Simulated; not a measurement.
# Ru2N2, r2SCAN: a self-consistent calculation at fixed positions

Program: an electronic-structure code (development build), plane waves with its own PAW datasets. The cell is a known structure type with other elements put in, at an estimated volume. It was generated, and needn't be a real material.

## Input

Lengths are in Å, energies in eV and positions fractional. Keys for the starting density, mixing and convergence are left out.

```yaml
crystal:
  lattice:
    - [1.514379, 2.622981, 0.0]
    - [-1.514379, 2.622981, 0.0]
    - [0.0, 0.0, 4.920303]
  atoms:
    - { symbol: Ru, position: [0.3333, 0.3334, 0.0] }
    - { symbol: Ru, position: [0.6666, 0.6667, 0.5] }
    - { symbol: "N", position: [0.3333, 0.3334, 0.375] }
    - { symbol: "N", position: [0.6666, 0.6667, 0.875] }
kpoints:
  mp_grid: { grid: [7, 7, 4], shift: [0.0, 0.0, 0.5] }
magnetization:
  spin_polarized: true
  magnetic_field: -3.35
scf:
  occupations: { method: fermi_dirac, width: 0.0688 }
hamiltonian:
  pseudopotentials: { kind: paw }
  xc: r2scan
basis:
  ecutwfc: 500
```

## Result

- Free energy: -12548.1256 eV per cell, -3137.0314 eV per atom (its zero depends on the PAW datasets)
- Energy extrapolated to zero smearing: -12548.1058 eV per cell
- Valence electrons: 42
- k-points at the start of the run: 32
- Spin: collinear, with every site's spin moment under 0.01 μB

Electrons near each atom are the smooth valence density's integral over a sphere (radii in Å: Ru 1.40, N 1.02). The spheres may overlap, only waves up to 11 Å⁻¹ are summed, and the values aren't ionic charges.

| Atom | Electrons |
|---|---|
| Ru 1 | 16.62 |
| Ru 2 | 16.62 |
| N 3 | 5.54 |
| N 4 | 5.54 |

Long-wave Fourier components of the smooth valence density, as the integral over the cell of the density times exp(-iG·r), in electrons:

| h k l | d, Å | Re | Im |
|---|---|---|---|
| 0 1 0 | 2.623 | -11.5 | 0.00 |
| 1 0 0 | 2.623 | -11.5 | 0.00 |
| 1 1 0 | 2.623 | -11.5 | 0.00 |
| 0 0 2 | 2.460 | 15.7 | 5.66 |
| 0 1 1 | 2.315 | -3.22 | -9.39 |
| 0 1 -1 | 2.315 | 3.21 | -9.39 |
| 1 0 1 | 2.315 | -3.21 | -9.39 |
| 1 0 -1 | 2.315 | 3.22 | -9.39 |
| 1 1 1 | 2.315 | 3.22 | 9.39 |
| 1 1 -1 | 2.315 | -3.22 | 9.39 |
| 0 1 2 | 1.794 | -4.82 | -1.63 |
| 0 1 -2 | 1.794 | -4.81 | 1.63 |
| 1 0 2 | 1.794 | -4.81 | -1.63 |
| 1 0 -2 | 1.794 | -4.82 | 1.63 |

This state isn't known to be the ground state.
